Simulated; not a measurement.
# Pt4Ge2Si4, a composed functional: a self-consistent calculation at fixed positions

Program: an electronic-structure code (development build), plane waves with its own PAW datasets. The cell is a known structure type with other elements put in, then strained and with its atoms displaced. It was generated, and needn't be a real material.

## Input

Lengths are in Å, energies in eV and positions fractional. Keys for the starting density, mixing and convergence are left out.

```yaml
crystal:
  lattice:
    - [4.668305, 2.512644, 0.116574]
    - [4.724933, -2.609309, 0.104991]
    - [1.443917, -0.032576, -7.17606]
  atoms:
    - { symbol: Pt, position: [0.266808, 0.988692, 0.98642] }
    - { symbol: Pt, position: [0.992228, 0.740829, 0.495658] }
    - { symbol: Pt, position: [0.740063, 0.992763, 0.031313] }
    - { symbol: Pt, position: [0.970786, 0.262025, 0.509431] }
    - { symbol: Ge, position: [0.112472, 0.881684, 0.76009] }
    - { symbol: Ge, position: [0.870905, 0.123599, 0.231563] }
    - { symbol: Si, position: [0.479071, 0.231581, 0.651867] }
    - { symbol: Si, position: [0.733549, 0.533892, 0.844298] }
    - { symbol: Si, position: [0.525498, 0.790583, 0.340878] }
    - { symbol: Si, position: [0.249446, 0.468884, 0.147361] }
kpoints:
  mp_grid: { grid: [2, 2, 2], shift: [0, 0, 0] }
magnetization:
  spin_polarized: false
scf:
  occupations: { method: fermi_dirac, width: 0.0197 }
hamiltonian:
  pseudopotentials: { kind: paw }
  xc: { preset: r2scan0, exx: 0.063 }
basis:
  ecutwfc: 500
```

## Result

The hybrid ran on the mesh above. Its free energy and density were then corrected to a 4×4×3 mesh, by adding the change that an r2SCAN run showed between the two meshes.

- Free energy: -61301.5117 eV per cell, -6130.1512 eV per atom (its zero depends on the PAW datasets)
- Valence electrons: 116
- k-points at the start of the run: 8
- Spin: not polarised

Electrons near each atom are the smooth valence density's integral over a sphere (radii in Å: Pt 1.40, Ge 1.40, Si 1.40). The spheres may overlap, only waves up to 11 Å⁻¹ are summed, and the values aren't ionic charges.

| Atom | Electrons |
|---|---|
| Pt 1 | 17.36 |
| Pt 2 | 17.16 |
| Pt 3 | 17.54 |
| Pt 4 | 17.17 |
| Ge 5 | 13.51 |
| Ge 6 | 13.82 |
| Si 7 | 2.90 |
| Si 8 | 2.95 |
| Si 9 | 2.95 |
| Si 10 | 2.95 |

Long-wave Fourier components of the smooth valence density, as its integral over the cell times exp(-iG·r), in electrons:

| h k l | d, Å | Re | Im |
|---|---|---|---|
| 0 0 1 | 7.208 | 2.06 | -1.20 |
| 1 1 0 | 4.625 | 19.1 | 0.84 |
| 0 1 0 | 4.519 | 39.8 | 1.38 |
| 1 0 0 | 4.443 | 37.9 | 4.23 |
| 1 1 1 | 4.243 | 5.57 | 0.53 |
| 0 1 1 | 3.993 | 15.6 | -0.33 |
| 1 0 1 | 3.923 | -9.03 | -1.70 |
| 0 1 -1 | 3.683 | 37.4 | 2.51 |
| 1 0 -1 | 3.655 | -39.9 | -3.85 |
| 1 1 -1 | 3.617 | -4.31 | -0.97 |
| 0 0 2 | 3.604 | 26.1 | -4.70 |
| 1 1 2 | 3.118 | -12.1 | -2.10 |
| 0 1 2 | 2.949 | -0.32 | -1.49 |
| 1 0 2 | 2.914 | 12.9 | -0.11 |

This state isn't known to be the ground state.
